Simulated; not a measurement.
# Na2O4Cu2, r2SCAN: a self-consistent calculation at fixed positions

Program: an electronic-structure code (development build), plane waves with its own PAW datasets. The cell matches entry 1529687 of the Crystallography Open Database, at 0.998 times its volume per atom.

## Input

Lengths are in Å, energies in eV and positions fractional. Keys for the starting density, mixing and convergence are left out.

```yaml
crystal:
  lattice:
    - [6.34758083, 0.0, 0.0]
    - [0.0, 2.74583442, 0.0]
    - [3.12004106, 0.0, -5.24078189]
  atoms:
    - { symbol: Na, position: [0.0, 0.5, 0.5] }
    - { symbol: Na, position: [0.5, 0.0, 0.5] }
    - { symbol: O, position: [0.3334, 0.0, 0.2227] }
    - { symbol: O, position: [0.8334, 0.5, 0.2227] }
    - { symbol: O, position: [0.1666, 0.5, 0.7773] }
    - { symbol: O, position: [0.6666, 0.0, 0.7773] }
    - { symbol: Cu, position: [0.0, 0.0, 0.0] }
    - { symbol: Cu, position: [0.5, 0.5, 0.0] }
kpoints:
  mp_grid: { grid: [4, 7, 4], shift: [0.0, 0.0, 0.5] }
magnetization:
  spin_polarized: true
scf:
  occupations: { method: fermi_dirac }
hamiltonian:
  pseudopotentials: { kind: paw }
  xc: r2scan
basis:
  ecutwfc: 500
```

## Result

- Free energy: -18512.8830 eV per cell, -2314.1104 eV per atom (its zero depends on the PAW datasets)
- Energy extrapolated to zero smearing: -18512.8807 eV per cell
- Valence electrons: 80
- k-points at the start of the run: 32
- Spin: collinear, with every site's spin moment under 0.01 μB

Electrons near each atom are the smooth valence density's integral over a sphere (radii in Å: Na 1.40, O 0.95, Cu 1.40). The spheres may overlap, only waves up to 11 Å⁻¹ are summed, and the values aren't ionic charges.

| Atom | Electrons |
|---|---|
| Na 1 | 8.43 |
| Na 2 | 8.43 |
| O 3 | 5.67 |
| O 4 | 5.67 |
| O 5 | 5.67 |
| O 6 | 5.67 |
| Cu 7 | 19.79 |
| Cu 8 | 19.79 |

Long-wave Fourier components of the smooth valence density, as its integral over the cell times exp(-iG·r), in electrons:

| h k l | d, Å | Re | Im |
|---|---|---|---|
| 0 0 1 | 5.241 | 22.1 | 0.00 |
| 2 0 1 | 3.174 | 30.0 | 0.00 |
| 2 0 0 | 2.727 | 31.8 | 0.00 |
| 2 0 2 | 2.702 | 52.6 | 0.00 |
| 0 0 2 | 2.620 | 24.1 | 0.00 |
| 1 1 0 | 2.453 | 6.17 | 0.00 |
| 1 -1 0 | 2.453 | 6.17 | 0.00 |
| 1 1 1 | 2.448 | 23.8 | 0.00 |
| 1 -1 1 | 2.448 | 23.8 | 0.00 |
| 1 1 -1 | 2.048 | 43.8 | 0.00 |
| 1 -1 -1 | 2.048 | 43.8 | 0.00 |
| 1 1 2 | 2.040 | 14.5 | 0.00 |
| 1 -1 2 | 2.040 | 14.5 | 0.00 |
| 2 0 -1 | 2.031 | 0.71 | 0.00 |

This state isn't known to be the ground state.
